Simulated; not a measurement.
# GeCl4, PBE: a self-consistent calculation at fixed positions

Program: an electronic-structure code (development build), plane waves with its own PAW datasets. The system is an isolated atom, molecule or cluster in a periodic box.

## Input

Lengths are in Å, energies in eV and positions fractional. Keys for the starting density, mixing and convergence are left out.

```yaml
crystal:
  lattice:
    - [11.251049, 0.0, 0.0]
    - [0.0, 11.251049, 0.0]
    - [0.0, 0.0, 11.251049]
  atoms:
    - { symbol: Ge, position: [0.5, 0.5, 0.5] }
    - { symbol: Cl, position: [0.603527055, 0.603527055, 0.603527055] }
    - { symbol: Cl, position: [0.603527055, 0.396472945, 0.396472945] }
    - { symbol: Cl, position: [0.396472945, 0.603527055, 0.396472945] }
    - { symbol: Cl, position: [0.396472945, 0.396472945, 0.603527055] }
kpoints:
  mp_grid: { grid: [1, 1, 1], shift: [0.0, 0.0, 0.0] }
magnetization:
  spin_polarized: false
scf:
  occupations: { method: fermi_dirac, width: 0.0414 }
  lower_state_search: "off"
hamiltonian:
  pseudopotentials: { kind: paw }
  xc: pbe
basis:
  ecutwfc: 420
```

## Result

- Free energy: -8616.9672 eV per cell, -1723.3934 eV per atom (its zero depends on the PAW datasets)
- Energy extrapolated to zero smearing: -8616.9672 eV per cell
- Valence electrons: 42
- k-points at the start of the run: 1
- Spin: not polarised

Electrons near each atom are the smooth valence density's integral over a sphere (radii in Å: Ge 1.40, Cl 1.28). The spheres may overlap, only waves up to 11 Å⁻¹ are summed, and the values aren't ionic charges.

| Atom | Electrons |
|---|---|
| Ge 1 | 14.28 |
| Cl 2 | 6.34 |
| Cl 3 | 6.34 |
| Cl 4 | 6.34 |
| Cl 5 | 6.34 |

Long-wave Fourier components of the smooth valence density, as its integral over the cell times exp(-iG·r), in electrons:

| h k l | d, Å | Re | Im |
|---|---|---|---|
| 0 0 1 | 11.251 | -34.6 | 0.00 |
| 0 1 0 | 11.251 | -34.6 | 0.00 |
| 1 0 0 | 11.251 | -34.6 | 0.00 |
| 0 1 1 | 7.956 | 29.0 | 0.00 |
| 0 1 -1 | 7.956 | 29.0 | 0.00 |
| 1 0 1 | 7.956 | 29.0 | 0.00 |
| 1 0 -1 | 7.956 | 29.0 | 0.00 |
| 1 1 0 | 7.956 | 29.0 | 0.00 |
| 1 -1 0 | 7.956 | 29.0 | 0.00 |
| 1 1 1 | 6.496 | -24.6 | -5.30 |
| 1 1 -1 | 6.496 | -24.6 | 5.30 |
| 1 -1 1 | 6.496 | -24.6 | 5.30 |
| 1 -1 -1 | 6.496 | -24.6 | -5.30 |
| 0 0 2 | 5.625 | 18.3 | 0.00 |

This state isn't known to be the ground state.
